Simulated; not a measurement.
# S2LaNa, PBE: a self-consistent calculation at fixed positions

Program: an electronic-structure code (development build), plane waves with its own PAW datasets. The cell is a known structure type with other elements put in, at an estimated volume. It was generated, and needn't be a real material.

## Input

Lengths are in Å, energies in eV and positions fractional. Keys for the starting density, mixing and convergence are left out.

```yaml
crystal:
  lattice:
    - [4.110674, 0.0, 0.0]
    - [-2.055337, 3.559953, 0.0]
    - [-2.055337, 1.186651, 7.04501]
  atoms:
    - { symbol: S, position: [0.23718, 0.76282, 0.71154] }
    - { symbol: S, position: [0.76282, 0.23718, 0.28846] }
    - { symbol: La, position: [0.5, 0.5, 0.5] }
    - { symbol: Na, position: [0.0, 0.0, 0.0] }
kpoints:
  mp_grid: { grid: [5, 5, 3], shift: [0.0, 0.0, 0.5] }
magnetization:
  spin_polarized: false
scf:
  occupations: { method: fermi_dirac, width: 0.0168 }
  lower_state_search: "off"
hamiltonian:
  pseudopotentials: { kind: paw }
  xc: pbe
basis:
  ecutwfc: 420
```

## Result

- Free energy: -9547.8542 eV per cell, -2386.9635 eV per atom (its zero depends on the PAW datasets)
- Energy extrapolated to zero smearing: -9547.8542 eV per cell
- Valence electrons: 32
- k-points at the start of the run: 24
- Spin: not polarised

Electrons near each atom are the smooth valence density's integral over a sphere (radii in Å: S 1.32, La 1.40, Na 1.40). The spheres may overlap, only waves up to 11 Å⁻¹ are summed, and the values aren't ionic charges.

| Atom | Electrons |
|---|---|
| S 1 | 5.41 |
| S 2 | 5.41 |
| La 3 | 8.27 |
| Na 4 | 8.16 |

Long-wave Fourier components of the smooth valence density, as its integral over the cell times exp(-iG·r), in electrons:

| h k l | d, Å | Re | Im |
|---|---|---|---|
| 0 0 1 | 7.045 | -3.11 | 0.00 |
| 0 0 2 | 3.522 | 6.10 | 0.00 |
| 0 1 0 | 3.510 | 2.54 | 0.00 |
| 1 0 0 | 3.510 | 2.54 | 0.00 |
| 1 -1 -1 | 3.510 | 2.54 | 0.00 |
| 0 1 1 | 3.374 | 5.36 | 0.00 |
| 1 0 -1 | 3.374 | 5.36 | 0.00 |
| 1 -1 0 | 3.374 | 5.36 | 0.00 |
| 0 1 -1 | 2.952 | 15.5 | 0.00 |
| 1 0 1 | 2.952 | 15.5 | 0.00 |
| 1 -1 -2 | 2.952 | 15.5 | 0.00 |
| 0 1 2 | 2.723 | 4.77 | 0.00 |
| 1 0 -2 | 2.723 | 4.77 | 0.00 |
| 1 -1 1 | 2.723 | 4.77 | 0.00 |

This state isn't known to be the ground state.
